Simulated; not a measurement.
# Co2P2, PBE +U: a self-consistent calculation at fixed positions

Program: an electronic-structure code (development build), plane waves with its own PAW datasets. The cell is a known structure type with other elements put in, at an estimated volume. It was generated, and needn't be a real material.

## Input

Lengths are in Å, energies in eV and positions fractional. Keys for the starting density, mixing and convergence are left out.

```yaml
crystal:
  lattice:
    - [2.47134442, 2.47134442, 0.0]
    - [-2.47134442, 2.47134442, 0.0]
    - [0.0, 0.0, 4.94268883]
  atoms:
    - { symbol: Co, position: [0.0, 0.0, 0.0], spin: 4.0 }
    - { symbol: Co, position: [0.5, 0.5, 0.5], spin: -4.0 }
    - { symbol: P, position: [0.0, 0.0, 0.5] }
    - { symbol: P, position: [0.5, 0.5, 0.0] }
kpoints:
  mp_grid: { grid: [5, 5, 4], shift: [0.5, 0.5, 0.5] }
magnetization:
  spin_polarized: true
scf:
  occupations: { method: fermi_dirac, width: 0.0934 }
hamiltonian:
  pseudopotentials: { kind: paw }
  xc: pbe
  hubbard:
    projectors: all-electron-ortho-atomic
    sites: [{ species: Co, l: d, u_eff: 5.5 }]
basis:
  ecutwfc: 420
```

## Result

- Free energy: -11757.8651 eV per cell, -2939.4663 eV per atom (its zero depends on the PAW datasets)
- Energy extrapolated to zero smearing: -11757.8311 eV per cell
- Valence electrons: 44
- k-points at the start of the run: 50 (the crystal's symmetry wasn't imposed)
- Spin: collinear
- Total spin moment of the cell: about 0.0 μB

Electrons near each atom are the smooth valence density's integral over a sphere (radii in Å: Co 1.39, P 1.39). The spheres may overlap, only waves up to 11 Å⁻¹ are summed, and the values aren't ionic charges. The spin moments are the program's own, from other spheres that don't overlap.

| Atom | Electrons | Spin moment, μB |
|---|---|---|
| Co 1 | 16.45 | 1.98 |
| Co 2 | 16.45 | -1.98 |
| P 3 | 4.60 | -0.03 |
| P 4 | 4.60 | 0.03 |

Long-wave Fourier components of the smooth valence density, as its integral over the cell times exp(-iG·r), in electrons:

| h k l | d, Å | Re | Im |
|---|---|---|---|
| 0 1 1 | 2.854 | 21.4 | 0.00 |
| 0 1 -1 | 2.854 | 21.4 | 0.00 |
| 1 0 1 | 2.854 | 21.4 | 0.00 |
| 1 0 -1 | 2.854 | 21.3 | 0.00 |
| 1 1 0 | 2.471 | 24.5 | 0.00 |
| 1 -1 0 | 2.471 | 24.5 | 0.00 |
| 0 0 2 | 2.471 | 24.2 | 0.00 |
| 0 2 0 | 1.748 | 16.9 | 0.00 |
| 2 0 0 | 1.748 | 16.9 | 0.00 |
| 1 1 2 | 1.748 | 17.0 | 0.00 |
| 1 1 -2 | 1.748 | 17.0 | 0.00 |
| 1 -1 2 | 1.748 | 17.0 | 0.00 |
| 1 -1 -2 | 1.748 | 17.0 | 0.00 |
| 1 2 1 | 1.490 | 14.6 | 0.00 |

This state isn't known to be the ground state.
